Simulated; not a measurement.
# N3Ca3B, a composed functional: a self-consistent calculation at fixed positions

Program: an electronic-structure code (development build), plane waves with its own PAW datasets. The cell is strained, with displaced atoms. It was generated, and needn't be a real material.

## Input

Lengths are in Å, energies in eV and positions fractional. Keys for the starting density, mixing and convergence are left out.

```yaml
crystal:
  lattice:
    - [3.540912, 0.013728, -0.008097]
    - [0.013728, 3.546543, 0.005848]
    - [-0.018736, 0.013534, 8.296051]
  atoms:
    - { symbol: "N", position: [0.990825, 0.978766, 0.323629] }
    - { symbol: "N", position: [0.979541, 0.03807, 0.667474] }
    - { symbol: Ca, position: [0.460081, 0.486809, 0.276787] }
    - { symbol: Ca, position: [0.520221, 0.488217, 0.723665] }
    - { symbol: "N", position: [0.493871, 0.521964, 0.012332] }
    - { symbol: Ca, position: [0.040273, 0.994705, 0.991697] }
    - { symbol: B, position: [0.955486, 0.969968, 0.489066] }
kpoints:
  mp_grid: { grid: [5, 5, 2], shift: [0.0, 0.5, 0.5] }
magnetization:
  spin_polarized: false
scf:
  occupations: { method: fermi_dirac }
  lower_state_search: "off"
hamiltonian:
  pseudopotentials: { kind: paw }
  xc: { exchange: r2scan, correlation: pbesol }
basis:
  ecutwfc: 500
```

## Result

- Free energy: -6798.5764 eV per cell, -971.2252 eV per atom (its zero depends on the PAW datasets)
- Energy extrapolated to zero smearing: -6798.5754 eV per cell
- Valence electrons: 48
- k-points at the start of the run: 25
- Spin: not polarised

Electrons near each atom are the smooth valence density's integral over a sphere (radii in Å: N 1.02, Ca 1.40, B 1.15). The spheres may overlap, only waves up to 11 Å⁻¹ are summed, and the values aren't ionic charges.

| Atom | Electrons |
|---|---|
| N 1 | 5.08 |
| N 2 | 4.97 |
| Ca 3 | 8.66 |
| Ca 4 | 8.59 |
| N 5 | 4.83 |
| Ca 6 | 8.59 |
| B 7 | 3.79 |

Long-wave Fourier components of the smooth valence density, as the integral over the cell of the density times exp(-iG·r), in electrons:

| h k l | d, Å | Re | Im |
|---|---|---|---|
| 0 0 1 | 8.296 | 3.86 | -0.23 |
| 0 0 2 | 4.148 | -4.84 | 0.04 |
| 0 1 0 | 3.546 | -1.09 | -0.34 |
| 1 0 0 | 3.541 | -1.03 | -1.35 |
| 0 1 1 | 3.265 | 0.50 | 1.24 |
| 1 0 -1 | 3.262 | 1.36 | -2.49 |
| 0 1 -1 | 3.257 | -1.96 | 0.51 |
| 1 0 1 | 3.251 | -3.37 | -1.98 |
| 0 0 3 | 2.765 | 19.4 | 0.33 |
| 0 1 2 | 2.700 | 8.24 | 2.65 |
| 1 0 -2 | 2.699 | 7.86 | -1.89 |
| 0 1 -2 | 2.691 | 10.2 | 0.63 |
| 1 0 2 | 2.687 | 9.71 | 0.10 |
| 1 1 0 | 2.515 | 23.6 | 0.64 |

This state isn't known to be the ground state.
